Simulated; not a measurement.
# Ti2FSe4, r2SCAN: a self-consistent calculation at fixed positions

Program: an electronic-structure code (development build), plane waves with its own PAW datasets. The cell is a known structure type with other elements put in, at an estimated volume. It was generated, and needn't be a real material.

## Input

Lengths are in Å, energies in eV and positions fractional. Keys for the starting density, mixing and convergence are left out.

```yaml
crystal:
  lattice:
    - [0.0, 5.56753521, 0.0]
    - [5.56753521, 0.0, 0.0]
    - [2.7837671, 2.7837671, -5.23785285]
  atoms:
    - { symbol: Ti, position: [0.75, 0.25, 0.5] }
    - { symbol: F, position: [0.0, 0.0, 0.0] }
    - { symbol: Se, position: [0.403, 0.413, 0.724] }
    - { symbol: Se, position: [0.587, 0.127, 0.276] }
    - { symbol: Se, position: [0.873, 0.863, 0.724] }
    - { symbol: Se, position: [0.137, 0.597, 0.276] }
    - { symbol: Ti, position: [0.5, 0.5, 0.0] }
kpoints:
  mp_grid: { grid: [4, 4, 4], shift: [0.0, 0.0, 0.5] }
magnetization:
  spin_polarized: false
scf:
  occupations: { method: fermi_dirac, width: 0.1104 }
  lower_state_search: "off"
hamiltonian:
  pseudopotentials: { kind: paw }
  xc: r2scan
basis:
  ecutwfc: 500
```

## Result

- Free energy: -27734.0840 eV per cell, -3962.0120 eV per atom (its zero depends on the PAW datasets)
- Energy extrapolated to zero smearing: -27733.9999 eV per cell
- Valence electrons: 95
- k-points at the start of the run: 12
- Spin: not polarised

Electrons near each atom are the smooth valence density's integral over a sphere (radii in Å: Ti 1.40, F 0.96, Se 1.40). The spheres may overlap, only waves up to 11 Å⁻¹ are summed, and the values aren't ionic charges.

| Atom | Electrons |
|---|---|
| Ti 1 | 11.21 |
| F 2 | 6.59 |
| Se 3 | 15.13 |
| Se 4 | 15.13 |
| Se 5 | 15.13 |
| Se 6 | 15.13 |
| Ti 7 | 11.24 |

Long-wave Fourier components of the smooth valence density, as its integral over the cell times exp(-iG·r), in electrons:

| h k l | d, Å | Re | Im |
|---|---|---|---|
| 0 0 1 | 5.238 | -2.50 | 0.00 |
| 0 1 0 | 4.916 | -7.52 | -8.28 |
| 1 0 0 | 4.916 | -7.52 | 8.28 |
| 0 1 1 | 4.916 | -7.52 | 8.28 |
| 1 0 1 | 4.916 | -7.52 | -8.28 |
| 1 -1 0 | 3.937 | 6.96 | 0.00 |
| 1 1 1 | 3.937 | 6.96 | 0.00 |
| 1 1 0 | 3.147 | 20.5 | 43.6 |
| 1 -1 1 | 3.147 | 20.5 | 43.6 |
| 1 -1 -1 | 3.147 | 20.5 | -43.6 |
| 1 1 2 | 3.147 | 20.5 | -43.6 |
| 0 1 -1 | 2.958 | 3.04 | 7.83 |
| 1 0 -1 | 2.958 | 3.04 | -7.83 |
| 0 1 2 | 2.958 | 3.04 | -7.83 |

This state isn't known to be the ground state.
